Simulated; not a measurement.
# Y2Sb2Ni2, PBE: a self-consistent calculation at fixed positions

Program: an electronic-structure code (development build), plane waves with its own PAW datasets. The cell matches entry 1523479 of the Crystallography Open Database, at 1.011 times its volume per atom.

## Input

Lengths are in Å, energies in eV and positions fractional. Keys for the starting density, mixing and convergence are left out.

```yaml
crystal:
  lattice:
    - [0.0, 3.16789213, 3.16789213]
    - [6.33578426, 0.0, 6.33578426]
    - [3.16789213, 3.16789213, 0.0]
  atoms:
    - { symbol: "Y", position: [0.5, 0.25, 0.5] }
    - { symbol: "Y", position: [0.5, 0.75, 0.5] }
    - { symbol: Sb, position: [0.0, 0.0, 0.0] }
    - { symbol: Sb, position: [0.0, 0.5, 0.0] }
    - { symbol: Ni, position: [0.25, 0.125, 0.25], spin: 2, spin_axis: [-0.42362, 0.50202, 0.754] }
    - { symbol: Ni, position: [0.25, 0.625, 0.25], spin: 2, spin_axis: [-0.2347, 0.89383, -0.38209] }
kpoints:
  mp_grid: { grid: [5, 3, 5], shift: [0.0, 0.0, 0.0] }
magnetization:
  noncollinear: true
  spin_orbit: false
scf:
  occupations: { method: gaussian, width: 0.1068 }
hamiltonian:
  pseudopotentials: { kind: paw }
  xc: pbe
basis:
  ecutwfc: 420
```

## Result

- Free energy: -32351.1963 eV per cell, -5391.8660 eV per atom (its zero depends on the PAW datasets)
- Energy extrapolated to zero smearing: -32351.1961 eV per cell
- Valence electrons: 88
- k-points at the start of the run: 24
- Spin: spinor wavefunctions, with every site's spin moment under 0.01 μB

Electrons near each atom are the smooth valence density's integral over a sphere (radii in Å: Y 1.40, Sb 1.40, Ni 1.38). The spheres may overlap, only waves up to 11 Å⁻¹ are summed, and the values aren't ionic charges.

| Atom | Electrons |
|---|---|
| Y 1 | 9.02 |
| Y 2 | 9.02 |
| Sb 3 | 13.27 |
| Sb 4 | 13.27 |
| Ni 5 | 17.80 |
| Ni 6 | 17.80 |

Long-wave Fourier components of the smooth valence density, as its integral over the cell times exp(-iG·r), in electrons:

| h k l | d, Å | Re | Im |
|---|---|---|---|
| 0 0 1 | 3.658 | 7.72 | -29.7 |
| 0 2 0 | 3.658 | 7.72 | -29.7 |
| 1 0 0 | 3.658 | 7.72 | -29.7 |
| 1 2 1 | 3.658 | 7.72 | 29.7 |
| 0 2 1 | 3.168 | 1.74 | 0.00 |
| 1 0 1 | 3.168 | 1.74 | 0.00 |
| 1 2 0 | 3.168 | 1.74 | 0.00 |
| 0 2 -1 | 2.240 | 43.1 | 0.00 |
| 1 0 -1 | 2.240 | 43.1 | 0.00 |
| 1 2 2 | 2.240 | 43.1 | 0.00 |
| 1 4 1 | 2.240 | 43.1 | 0.00 |
| 1 -2 0 | 2.240 | 43.1 | 0.00 |
| 2 2 1 | 2.240 | 43.1 | 0.00 |
| 0 2 2 | 1.910 | 5.84 | 20.0 |

This state isn't known to be the ground state.
